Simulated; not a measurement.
# SrF6Mo, PBE with spin-orbit coupling: a self-consistent calculation at fixed positions

Program: an electronic-structure code (development build), plane waves with its own PAW datasets. The cell is a known structure type with other elements put in, at an estimated volume. It was generated, and needn't be a real material.

## Input

Lengths are in Å, energies in eV and positions fractional. Keys for the starting density, mixing and convergence are left out.

```yaml
crystal:
  lattice:
    - [3.662722, 2.114672, 2.37817]
    - [-3.662722, 2.114672, 2.37817]
    - [0.0, -4.229344, 2.37817]
  atoms:
    - { symbol: Sr, position: [0.5, 0.5, 0.5] }
    - { symbol: F, position: [0.26, 0.897, 0.26] }
    - { symbol: F, position: [0.26, 0.26, 0.897] }
    - { symbol: F, position: [0.897, 0.26, 0.26] }
    - { symbol: F, position: [0.74, 0.103, 0.74] }
    - { symbol: F, position: [0.103, 0.74, 0.74] }
    - { symbol: F, position: [0.74, 0.74, 0.103] }
    - { symbol: Mo, position: [0.0, 0.0, 0.0], spin: 2, spin_axis: [0.0, -0.87165, 0.49013] }
kpoints:
  mp_grid: { grid: [4, 4, 4], shift: [0.5, 0.5, 0.5] }
magnetization:
  noncollinear: true
  spin_orbit: true
scf:
  occupations: { method: fermi_dirac }
hamiltonian:
  pseudopotentials: { kind: paw_fr }
  xc: pbe
basis:
  ecutwfc: 420
```

## Result

- Free energy: -13357.5370 eV per cell, -1669.6921 eV per atom (its zero depends on the PAW datasets)
- Energy extrapolated to zero smearing: -13357.4703 eV per cell
- Valence electrons: 66
- k-points at the start of the run: 20
- Spin: spinor wavefunctions
- Total spin moment of the cell: about (0.0, 0.0, 2.0) μB

Electrons near each atom are the smooth valence density's integral over a sphere (radii in Å: Sr 1.40, F 0.96, Mo 1.40). The spheres may overlap, only waves up to 11 Å⁻¹ are summed, and the values aren't ionic charges. The spin moments are the program's own, under a smooth weight round each atom that overlaps its neighbours', so an atom can show some of a neighbour's spin and they needn't add up to the total.

| Atom | Electrons | Spin moment (x, y, z), μB |
|---|---|---|
| Sr 1 | 7.87 | 0.00, 0.00, 0.01 |
| F 2 | 6.81 | 0.00, 0.00, 0.19 |
| F 3 | 6.81 | 0.00, 0.00, 0.19 |
| F 4 | 6.81 | 0.00, 0.00, 0.19 |
| F 5 | 6.81 | 0.00, 0.00, 0.19 |
| F 6 | 6.81 | 0.00, 0.00, 0.19 |
| F 7 | 6.81 | 0.00, 0.00, 0.19 |
| Mo 8 | 14.74 | 0.00, 0.01, 1.29 |

Long-wave Fourier components of the smooth valence density, as its integral over the cell times exp(-iG·r), in electrons:

| h k l | d, Å | Re | Im |
|---|---|---|---|
| 0 1 0 | 4.741 | 12.3 | 0.00 |
| 1 0 0 | 4.741 | 12.3 | 0.00 |
| 0 0 1 | 4.741 | 12.3 | 0.00 |
| 1 -1 0 | 3.663 | 10.9 | 0.00 |
| 0 1 -1 | 3.663 | 10.9 | 0.00 |
| 1 0 -1 | 3.663 | 10.9 | 0.00 |
| 0 1 1 | 3.109 | 13.9 | 0.00 |
| 1 0 1 | 3.109 | 13.9 | 0.00 |
| 1 1 0 | 3.109 | 13.9 | 0.00 |
| 1 -1 1 | 2.898 | 12.4 | 0.00 |
| 1 -1 -1 | 2.898 | 12.4 | 0.00 |
| 1 1 -1 | 2.898 | 12.4 | 0.00 |
| 1 1 1 | 2.378 | -22.2 | 0.00 |
| 0 2 0 | 2.370 | -6.94 | 0.00 |

This state isn't known to be the ground state.
